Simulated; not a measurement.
# BiRb2NaF6, PBE: a self-consistent calculation at fixed positions

Program: an electronic-structure code (development build), plane waves with its own PAW datasets. The cell is disordered. It was generated, and needn't be a real material.

## Input

Lengths are in Å, energies in eV and positions fractional. Keys for the starting density, mixing and convergence are left out.

```yaml
crystal:
  lattice:
    - [6.871486, -0.365095, -0.652939]
    - [0.690835, 5.894583, 0.801867]
    - [0.533526, 0.477667, 5.114411]
  atoms:
    - { symbol: Bi, position: [0.094064, 0.267251, 0.319941] }
    - { symbol: Rb, position: [0.396299, 0.844438, 0.177451] }
    - { symbol: Rb, position: [0.803127, 0.786138, 0.686057] }
    - { symbol: Na, position: [0.262014, 0.504922, 0.771735] }
    - { symbol: F, position: [0.62081, 0.175256, 0.317816] }
    - { symbol: F, position: [0.991643, 0.996884, 0.048134] }
    - { symbol: F, position: [0.778942, 0.378453, 0.140122] }
    - { symbol: F, position: [0.1854, 0.928888, 0.658321] }
    - { symbol: F, position: [0.591052, 0.318432, 0.774432] }
    - { symbol: F, position: [0.154481, 0.14209, 0.824082] }
kpoints:
  mp_grid: { grid: [3, 3, 4], shift: [0.5, 0.0, 0.0] }
magnetization:
  spin_polarized: false
scf:
  occupations: { method: fermi_dirac }
  lower_state_search: "off"
hamiltonian:
  pseudopotentials: { kind: paw }
  xc: pbe
basis:
  ecutwfc: 420
```

## Result

- Free energy: -25262.1653 eV per cell, -2526.2165 eV per atom (its zero depends on the PAW datasets)
- Energy extrapolated to zero smearing: -25262.0801 eV per cell
- Valence electrons: 84
- k-points at the start of the run: 19
- Spin: not polarised

Electrons near each atom are the smooth valence density's integral over a sphere (radii in Å: Bi 1.40, Rb 1.40, Na 1.40, F 0.96). The spheres may overlap, only waves up to 11 Å⁻¹ are summed, and the values aren't ionic charges.

| Atom | Electrons |
|---|---|
| Bi 1 | 12.51 |
| Rb 2 | 7.46 |
| Rb 3 | 7.45 |
| Na 4 | 8.29 |
| F 5 | 6.58 |
| F 6 | 6.64 |
| F 7 | 6.56 |
| F 8 | 6.69 |
| F 9 | 6.59 |
| F 10 | 6.70 |

Long-wave Fourier components of the smooth valence density, as its integral over the cell times exp(-iG·r), in electrons:

| h k l | d, Å | Re | Im |
|---|---|---|---|
| 1 0 0 | 6.903 | 10.2 | -9.03 |
| 0 1 0 | 5.813 | 8.48 | -18.2 |
| 0 0 1 | 5.019 | 4.60 | 2.52 |
| 1 1 0 | 4.561 | 9.17 | -8.83 |
| 1 -1 0 | 4.340 | 5.83 | -0.96 |
| 0 1 1 | 4.338 | -10.5 | -4.11 |
| 1 0 -1 | 4.074 | -7.08 | 2.66 |
| 1 0 1 | 4.045 | 10.5 | 0.43 |
| 1 1 1 | 3.725 | -4.98 | -1.03 |
| 1 -1 -1 | 3.623 | -7.58 | -17.3 |
| 2 0 0 | 3.452 | -9.13 | -17.7 |
| 0 1 -1 | 3.421 | 9.64 | 2.39 |
| 1 1 -1 | 3.109 | 20.1 | -7.12 |
| 2 1 0 | 3.036 | -13.9 | -9.66 |

This state isn't known to be the ground state.
